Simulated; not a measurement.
# Zr4As8, a composed functional: a self-consistent calculation at fixed positions

Program: an electronic-structure code (development build), plane waves with its own PAW datasets. The cell is strained, with displaced atoms. It was generated, and needn't be a real material.

## Input

Lengths are in Å, energies in eV and positions fractional. Keys for the starting density, mixing and convergence are left out.

```yaml
crystal:
  lattice:
    - [9.185415, -0.048539, 0.006314]
    - [-0.036569, 6.851279, -0.003192]
    - [0.00258, -0.001731, 3.728525]
  atoms:
    - { symbol: Zr, position: [0.846763, 0.245, 0.198702] }
    - { symbol: Zr, position: [0.173869, 0.809122, 0.755129] }
    - { symbol: Zr, position: [0.339205, 0.313468, 0.723503] }
    - { symbol: Zr, position: [0.674874, 0.717443, 0.288498] }
    - { symbol: As, position: [0.163699, 0.086555, 0.279705] }
    - { symbol: As, position: [0.870777, 0.919385, 0.763302] }
    - { symbol: As, position: [0.656288, 0.428214, 0.701902] }
    - { symbol: As, position: [0.364831, 0.570631, 0.235399] }
    - { symbol: As, position: [0.538094, 0.141294, 0.149857] }
    - { symbol: As, position: [0.47144, 0.867468, 0.787687] }
    - { symbol: As, position: [0.03925, 0.397085, 0.71937] }
    - { symbol: As, position: [0.993333, 0.645972, 0.254239] }
kpoints:
  mp_grid: { grid: [2, 3, 5], shift: [0.0, 0.5, 0.0] }
magnetization:
  spin_polarized: false
scf:
  occupations: { method: gaussian, width: 0.2091 }
  lower_state_search: "off"
hamiltonian:
  pseudopotentials: { kind: paw }
  xc: { exchange: { rpbe: 0.82, rpw86: 0.18 }, correlation: pbesol }
basis:
  ecutwfc: 420
```

## Result

- Free energy: -55806.7166 eV per cell, -4650.5597 eV per atom (its zero depends on the PAW datasets)
- Energy extrapolated to zero smearing: -55806.6999 eV per cell
- Valence electrons: 168
- k-points at the start of the run: 16
- Spin: not polarised

Electrons near each atom are the smooth valence density's integral over a sphere (radii in Å: Zr 1.40, As 1.40). The spheres may overlap, only waves up to 11 Å⁻¹ are summed, and the values aren't ionic charges.

| Atom | Electrons |
|---|---|
| Zr 1 | 10.00 |
| Zr 2 | 10.14 |
| Zr 3 | 10.14 |
| Zr 4 | 10.04 |
| As 5 | 14.22 |
| As 6 | 14.13 |
| As 7 | 14.26 |
| As 8 | 14.28 |
| As 9 | 14.17 |
| As 10 | 14.20 |
| As 11 | 14.24 |
| As 12 | 14.24 |

Long-wave Fourier components of the smooth valence density, as its integral over the cell times exp(-iG·r), in electrons:

| h k l | d, Å | Re | Im |
|---|---|---|---|
| 1 0 0 | 9.185 | 0.51 | -3.02 |
| 0 1 0 | 6.851 | -4.39 | 1.49 |
| 1 -1 0 | 5.520 | -2.35 | -3.50 |
| 1 1 0 | 5.464 | -1.82 | 1.46 |
| 2 0 0 | 4.593 | 16.3 | -2.11 |
| 2 -1 0 | 3.834 | 6.00 | -3.81 |
| 2 1 0 | 3.796 | -7.36 | 4.42 |
| 0 0 1 | 3.728 | 2.94 | 1.88 |
| 1 0 1 | 3.456 | -11.7 | 1.46 |
| 1 0 -1 | 3.453 | -3.60 | 1.71 |
| 0 2 0 | 3.425 | -1.28 | 6.22 |
| 0 1 -1 | 3.276 | 10.6 | -2.55 |
| 0 1 1 | 3.274 | 8.01 | 0.20 |
| 1 -2 0 | 3.221 | 10.6 | -5.36 |

This state isn't known to be the ground state.
